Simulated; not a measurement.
# PdPtF6, r2SCAN: a self-consistent calculation at fixed positions

Program: an electronic-structure code (development build), plane waves with its own PAW datasets. The cell is strained, with displaced atoms. It was generated, and needn't be a real material.

## Input

Lengths are in Å, energies in eV and positions fractional. Keys for the starting density, mixing and convergence are left out.

```yaml
crystal:
  lattice:
    - [4.953803, -0.001324, -0.03974]
    - [-2.478048, 4.292133, -0.003487]
    - [-0.036877, -2.886524, 4.701096]
  atoms:
    - { symbol: Pd, position: [0.017074, 0.040029, 0.013443] }
    - { symbol: Pt, position: [0.48949, 0.953728, 0.441147] }
    - { symbol: F, position: [0.253438, 0.132062, 0.708781] }
    - { symbol: F, position: [0.552158, 0.842814, 0.73449] }
    - { symbol: F, position: [0.823706, 0.384763, 0.66764] }
    - { symbol: F, position: [0.721218, 0.804562, 0.232449] }
    - { symbol: F, position: [0.438591, 0.178047, 0.269945] }
    - { symbol: F, position: [0.159402, 0.568376, 0.300897] }
kpoints:
  mp_grid: { grid: [5, 5, 4], shift: [0.5, 0.5, 0.0] }
magnetization:
  spin_polarized: false
scf:
  occupations: { method: fermi_dirac }
  lower_state_search: "off"
hamiltonian:
  pseudopotentials: { kind: paw }
  xc: r2scan
basis:
  ecutwfc: 500
```

## Result

- Free energy: -24369.0732 eV per cell, -3046.1341 eV per atom (its zero depends on the PAW datasets)
- Energy extrapolated to zero smearing: -24368.9644 eV per cell
- Valence electrons: 78
- k-points at the start of the run: 51
- Spin: not polarised

Electrons near each atom are the smooth valence density's integral over a sphere (radii in Å: Pd 1.40, Pt 1.40, F 0.96). The spheres may overlap, only waves up to 11 Å⁻¹ are summed, and the values aren't ionic charges.

| Atom | Electrons |
|---|---|
| Pd 1 | 17.04 |
| Pt 2 | 19.71 |
| F 3 | 6.70 |
| F 4 | 6.71 |
| F 5 | 6.96 |
| F 6 | 6.81 |
| F 7 | 6.80 |
| F 8 | 7.25 |

Long-wave Fourier components of the smooth valence density, as the integral over the cell of the density times exp(-iG·r), in electrons:

| h k l | d, Å | Re | Im |
|---|---|---|---|
| 0 0 1 | 4.685 | -5.92 | -6.74 |
| 0 1 -1 | 4.117 | -2.35 | -2.01 |
| 1 -1 0 | 4.114 | -2.07 | 4.56 |
| 1 0 0 | 4.080 | -5.97 | -2.43 |
| 1 0 -1 | 3.693 | 25.6 | -2.86 |
| 1 -1 1 | 3.649 | 29.3 | 2.07 |
| 0 1 0 | 3.645 | 26.4 | -0.46 |
| 0 1 -2 | 2.733 | 18.6 | -4.70 |
| 1 -1 -1 | 2.730 | 21.6 | 0.27 |
| 1 0 1 | 2.693 | 16.3 | 3.07 |
| 1 -2 1 | 2.478 | 3.96 | 1.71 |
| 2 -1 0 | 2.477 | 9.66 | -0.99 |
| 1 1 -1 | 2.477 | 0.46 | -3.92 |
| 1 0 -2 | 2.372 | 3.85 | 6.93 |

This state isn't known to be the ground state.
